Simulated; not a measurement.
# C3GeH8, r2SCAN: a self-consistent calculation at fixed positions

Program: an electronic-structure code (development build), plane waves with its own PAW datasets. The system is an isolated atom, molecule or cluster in a periodic box.

## Input

Lengths are in Å, energies in eV and positions fractional. Keys for the starting density, mixing and convergence are left out.

```yaml
crystal:
  lattice:
    - [14.575106, 0.0, 0.0]
    - [0.0, 14.54939, 0.0]
    - [0.0, 0.0, 14.910584]
  atoms:
    - { symbol: C, position: [0.517577869, 0.597971173, 0.584252111] }
    - { symbol: C, position: [0.573515831, 0.536923328, 0.550853807] }
    - { symbol: Ge, position: [0.535577334, 0.464944485, 0.447626106] }
    - { symbol: C, position: [0.40412005, 0.489018647, 0.421884792] }
    - { symbol: H, position: [0.538004588, 0.636975446, 0.645769364] }
    - { symbol: H, position: [0.451321923, 0.609640785, 0.560155912] }
    - { symbol: H, position: [0.637615958, 0.527763733, 0.580529147] }
    - { symbol: H, position: [0.548543093, 0.363024554, 0.465553626] }
    - { symbol: H, position: [0.59211173, 0.491890169, 0.366898481] }
    - { symbol: H, position: [0.391238101, 0.563551912, 0.431107711] }
    - { symbol: H, position: [0.362384042, 0.449871382, 0.464501753] }
    - { symbol: H, position: [0.38931334, 0.47216369, 0.354230636] }
kpoints:
  mp_grid: { grid: [1, 1, 1], shift: [0.0, 0.0, 0.0] }
magnetization:
  spin_polarized: false
scf:
  occupations: { method: gaussian, width: 0.03 }
  lower_state_search: "off"
hamiltonian:
  pseudopotentials: { kind: paw }
  xc: r2scan
basis:
  ecutwfc: 500
```

## Result

- Free energy: -5185.0084 eV per cell, -432.0840 eV per atom (its zero depends on the PAW datasets)
- Energy extrapolated to zero smearing: -5185.0084 eV per cell
- Valence electrons: 34
- k-points at the start of the run: 1
- Spin: not polarised

Electrons near each atom are the smooth valence density's integral over a sphere (radii in Å: C 1.06, Ge 1.40, H 0.66). The spheres may overlap, only waves up to 11 Å⁻¹ are summed, and the values aren't ionic charges.

| Atom | Electrons |
|---|---|
| C 1 | 4.66 |
| C 2 | 4.56 |
| Ge 3 | 13.71 |
| C 4 | 4.51 |
| H 5 | 0.84 |
| H 6 | 0.94 |
| H 7 | 0.93 |
| H 8 | 0.71 |
| H 9 | 0.71 |
| H 10 | 0.85 |
| H 11 | 0.93 |
| H 12 | 0.91 |

Long-wave Fourier components of the smooth valence density, as its integral over the cell times exp(-iG·r), in electrons:

| h k l | d, Å | Re | Im |
|---|---|---|---|
| 0 0 1 | 14.911 | -30.0 | -3.83 |
| 1 0 0 | 14.575 | -30.4 | 2.56 |
| 0 1 0 | 14.549 | -31.1 | 0.52 |
| 1 0 1 | 10.423 | 25.3 | 0.76 |
| 1 0 -1 | 10.423 | 28.6 | -5.62 |
| 0 1 1 | 10.413 | 23.9 | 4.19 |
| 0 1 -1 | 10.413 | 31.0 | -4.33 |
| 1 1 0 | 10.297 | 27.6 | -2.76 |
| 1 -1 0 | 10.297 | 27.8 | -1.76 |
| 1 1 1 | 8.473 | -19.7 | -1.91 |
| 1 1 -1 | 8.473 | -29.5 | 6.40 |
| 1 -1 1 | 8.473 | -26.4 | -0.98 |
| 1 -1 -1 | 8.473 | -22.8 | 5.20 |
| 0 0 2 | 7.455 | 19.9 | 6.67 |

This state isn't known to be the ground state.
